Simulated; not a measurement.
# Cs7Au5O2, revPBE: a self-consistent calculation at fixed positions

Program: an electronic-structure code (development build), plane waves with its own PAW datasets. The cell matches entry 1510553 of the Crystallography Open Database, at 0.965 times its volume per atom.

## Input

Lengths are in Å, energies in eV and positions fractional. Keys for the starting density, mixing and convergence are left out.

```yaml
crystal:
  lattice:
    - [-2.96425212, 4.72975851, 8.52908082]
    - [2.96425212, -4.72975851, 8.52908082]
    - [2.96425212, 4.72975851, -8.52908082]
  atoms:
    - { symbol: Cs, position: [0.5, 0.0, 0.5] }
    - { symbol: Cs, position: [0.789, 0.5, 0.289] }
    - { symbol: Cs, position: [0.211, 0.5, 0.711] }
    - { symbol: Au, position: [0.348, 0.348, 0.0] }
    - { symbol: Au, position: [0.652, 0.652, 0.0] }
    - { symbol: Au, position: [0.193, 0.693, 0.5] }
    - { symbol: Au, position: [0.807, 0.307, 0.5] }
    - { symbol: Cs, position: [0.388, 0.166, 0.222] }
    - { symbol: Cs, position: [0.944, 0.166, 0.778] }
    - { symbol: Cs, position: [0.612, 0.834, 0.778] }
    - { symbol: Cs, position: [0.056, 0.834, 0.222] }
    - { symbol: O, position: [0.22, 0.0, 0.22] }
    - { symbol: O, position: [0.78, 0.0, 0.78] }
    - { symbol: Au, position: [0.0, 0.0, 0.0] }
kpoints:
  mp_grid: { grid: [2, 3, 4], shift: [0.5, 0.0, 0.5] }
magnetization:
  spin_polarized: false
scf:
  occupations: { method: fermi_dirac }
  lower_state_search: "off"
hamiltonian:
  pseudopotentials: { kind: paw }
  xc: revpbe
basis:
  ecutwfc: 420
```

## Result

- Free energy: -106681.1483 eV per cell, -7620.0820 eV per atom (its zero depends on the PAW datasets)
- Energy extrapolated to zero smearing: -106681.1481 eV per cell
- Valence electrons: 170
- k-points at the start of the run: 12
- Spin: not polarised

Electrons near each atom are the smooth valence density's integral over a sphere (radii in Å: Cs 1.40, Au 1.40, O 0.95). The spheres may overlap, only waves up to 11 Å⁻¹ are summed, and the values aren't ionic charges.

| Atom | Electrons |
|---|---|
| Cs 1 | 6.74 |
| Cs 2 | 6.72 |
| Cs 3 | 6.72 |
| Au 4 | 17.77 |
| Au 5 | 17.77 |
| Au 6 | 17.78 |
| Au 7 | 17.78 |
| Cs 8 | 6.72 |
| Cs 9 | 6.72 |
| Cs 10 | 6.72 |
| Cs 11 | 6.72 |
| O 12 | 5.59 |
| O 13 | 5.59 |
| Au 14 | 17.93 |

Long-wave Fourier components of the smooth valence density, as its integral over the cell times exp(-iG·r), in electrons:

| h k l | d, Å | Re | Im |
|---|---|---|---|
| 1 1 -1 | 8.529 | -1.33 | 0.00 |
| 0 1 -1 | 8.273 | 10.7 | 0.00 |
| 1 0 0 | 8.273 | 10.7 | 0.00 |
| 0 1 0 | 5.600 | 3.59 | 0.00 |
| 1 0 -1 | 5.600 | 3.59 | 0.00 |
| 0 0 1 | 5.024 | 13.3 | 0.00 |
| 1 -1 0 | 5.024 | 13.3 | 0.00 |
| 1 2 -2 | 4.873 | 13.4 | 0.00 |
| 2 1 -1 | 4.873 | 13.4 | 0.00 |
| 1 -1 1 | 4.730 | 42.5 | 0.00 |
| 0 2 -1 | 4.329 | 20.3 | 0.00 |
| 1 1 0 | 4.329 | 20.3 | 0.00 |
| 1 1 -2 | 4.329 | 20.3 | 0.00 |
| 2 0 -1 | 4.329 | 20.3 | 0.00 |

This state isn't known to be the ground state.
